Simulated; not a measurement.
# Zr6Al2FeCr2S2, PBE: a self-consistent calculation at fixed positions

Program: an electronic-structure code (development build), plane waves with its own PAW datasets. The cell is a stack of two films. It was generated, and needn't be a real material.

## Input

Lengths are in Å, energies in eV and positions fractional. Keys for the starting density, mixing and convergence are left out.

```yaml
crystal:
  lattice:
    - [7.014813, -0.012773, 0.084965]
    - [0.198859, -3.380133, 0.027865]
    - [0.138043, -0.084707, 11.596655]
  atoms:
    - { symbol: Zr, position: [0.922278, 0.151092, 0.577854] }
    - { symbol: Zr, position: [0.552671, 0.133886, 0.398352] }
    - { symbol: Zr, position: [0.033666, 0.158423, 0.085654] }
    - { symbol: Al, position: [0.159086, 0.135217, 0.369964] }
    - { symbol: Al, position: [0.698451, 0.206423, 0.1324] }
    - { symbol: Fe, position: [0.679222, 0.642527, 0.583973] }
    - { symbol: Zr, position: [0.273643, 0.666906, 0.587415] }
    - { symbol: Zr, position: [0.375988, 0.646037, 0.176386] }
    - { symbol: Zr, position: [0.859781, 0.695136, 0.303049] }
    - { symbol: Cr, position: [0.308979, 0.773412, 0.934064] }
    - { symbol: Cr, position: [0.789622, 0.706622, 0.928195] }
    - { symbol: S, position: [0.991406, 0.748097, 0.756763] }
    - { symbol: S, position: [0.52024, 0.196556, 0.841327] }
kpoints:
  mp_grid: { grid: [3, 5, 2], shift: [0.5, 0.5, 0.5] }
magnetization:
  spin_polarized: false
scf:
  occupations: { method: fermi_dirac }
  lower_state_search: "off"
hamiltonian:
  pseudopotentials: { kind: paw }
  xc: pbe
basis:
  ecutwfc: 420
```

## Result

- Free energy: -39214.4483 eV per cell, -3016.4960 eV per atom (its zero depends on the PAW datasets)
- Energy extrapolated to zero smearing: -39214.1556 eV per cell
- Valence electrons: 134
- k-points at the start of the run: 15
- Spin: not polarised

Electrons near each atom are the smooth valence density's integral over a sphere (radii in Å: Zr 1.40, Al 1.40, Fe 1.40, Cr 1.40, S 1.32). The spheres may overlap, only waves up to 11 Å⁻¹ are summed, and the values aren't ionic charges.

| Atom | Electrons |
|---|---|
| Zr 1 | 10.38 |
| Zr 2 | 10.06 |
| Zr 3 | 10.12 |
| Al 4 | 2.16 |
| Al 5 | 2.36 |
| Fe 6 | 15.74 |
| Zr 7 | 9.94 |
| Zr 8 | 10.00 |
| Zr 9 | 10.13 |
| Cr 10 | 13.02 |
| Cr 11 | 12.94 |
| S 12 | 5.34 |
| S 13 | 5.21 |

Long-wave Fourier components of the smooth valence density, as its integral over the cell times exp(-iG·r), in electrons:

| h k l | d, Å | Re | Im |
|---|---|---|---|
| 0 0 1 | 11.593 | -3.27 | 3.43 |
| 1 0 0 | 7.001 | -0.16 | 11.8 |
| 1 0 1 | 6.055 | 1.43 | -12.9 |
| 1 0 -1 | 5.932 | 7.67 | -15.2 |
| 0 0 2 | 5.797 | 20.0 | -6.58 |
| 1 0 2 | 4.516 | -6.94 | -7.89 |
| 1 0 -2 | 4.415 | 3.21 | 11.7 |
| 0 0 3 | 3.864 | 2.64 | 35.0 |
| 2 0 0 | 3.500 | -11.1 | 14.9 |
| 1 0 3 | 3.417 | -1.64 | 2.44 |
| 0 1 0 | 3.380 | -4.53 | 29.1 |
| 2 0 1 | 3.373 | 1.34 | 2.89 |
| 1 0 -3 | 3.351 | 17.0 | 10.7 |
| 2 0 -1 | 3.330 | -7.09 | 24.7 |

This state isn't known to be the ground state.
